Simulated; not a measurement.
# Ba2CuBrO2, a composed functional: a self-consistent calculation at fixed positions

Program: an electronic-structure code (development build), plane waves with its own PAW datasets. The cell is strained, with displaced atoms. It was generated, and needn't be a real material.

## Input

Lengths are in Å, energies in eV and positions fractional. Keys for the starting density, mixing and convergence are left out.

```yaml
crystal:
  lattice:
    - [4.195016, 0.055096, -0.005846]
    - [-2.049794, 3.678882, 0.012038]
    - [-2.094993, 1.232037, 9.77073]
  atoms:
    - { symbol: Ba, position: [0.750745, 0.257159, 0.246447] }
    - { symbol: Ba, position: [0.254986, 0.765745, 0.757234] }
    - { symbol: Cu, position: [0.50311, 0.49572, 0.501907], spin: 1.0 }
    - { symbol: Br, position: [0.999557, 0.001962, 0.997407] }
    - { symbol: O, position: [0.424682, 0.550073, 0.311566] }
    - { symbol: O, position: [0.560248, 0.446885, 0.679934] }
kpoints:
  mp_grid: { grid: [3, 3, 1], shift: [0, 0, 0] }
magnetization:
  spin_polarized: true
scf:
  occupations: { method: fermi_dirac }
hamiltonian:
  pseudopotentials: { kind: paw }
  xc:
    exchange: pbe
    correlation: pbe
    exx: { coeff: 0.307, omega: 0.305 }
basis:
  ecutwfc: 420
```

## Result

The hybrid ran on the mesh above. Its free energy and density were then corrected to a 5×5×2 mesh, by adding the change that a PBE run showed between the two meshes.

- Free energy: -22462.2301 eV per cell, -3743.7050 eV per atom (its zero depends on the PAW datasets)
- Valence electrons: 58
- k-points at the start of the run: 5
- Spin: collinear, with every site's spin moment under 0.01 μB

Electrons near each atom are the smooth valence density's integral over a sphere (radii in Å: Ba 1.40, Cu 1.40, Br 1.40, O 0.95). The spheres may overlap, only waves up to 11 Å⁻¹ are summed, and the values aren't ionic charges.

| Atom | Electrons |
|---|---|
| Ba 1 | 7.41 |
| Ba 2 | 7.39 |
| Cu 3 | 19.28 |
| Br 4 | 6.16 |
| O 5 | 5.70 |
| O 6 | 5.75 |

Long-wave Fourier components of the smooth valence density, as its integral over the cell times exp(-iG·r), in electrons:

| h k l | d, Å | Re | Im |
|---|---|---|---|
| 0 0 1 | 9.765 | -16.1 | 0.18 |
| 0 0 2 | 4.882 | 1.83 | -0.35 |
| 0 1 0 | 3.674 | -21.3 | -0.59 |
| 1 0 0 | 3.662 | -21.3 | -0.12 |
| 0 1 1 | 3.596 | 17.2 | 1.27 |
| 1 -1 -1 | 3.585 | -21.6 | 0.40 |
| 1 0 -1 | 3.579 | 17.9 | 0.03 |
| 1 -1 0 | 3.501 | 17.7 | -0.85 |
| 0 1 -1 | 3.300 | 27.6 | -0.01 |
| 1 0 1 | 3.296 | 26.5 | -0.65 |
| 0 0 3 | 3.255 | -3.42 | 1.50 |
| 1 -1 -2 | 3.244 | 26.3 | 0.19 |
| 0 1 2 | 3.139 | -8.53 | 0.34 |
| 1 0 -2 | 3.123 | -9.12 | -0.18 |

This state isn't known to be the ground state.
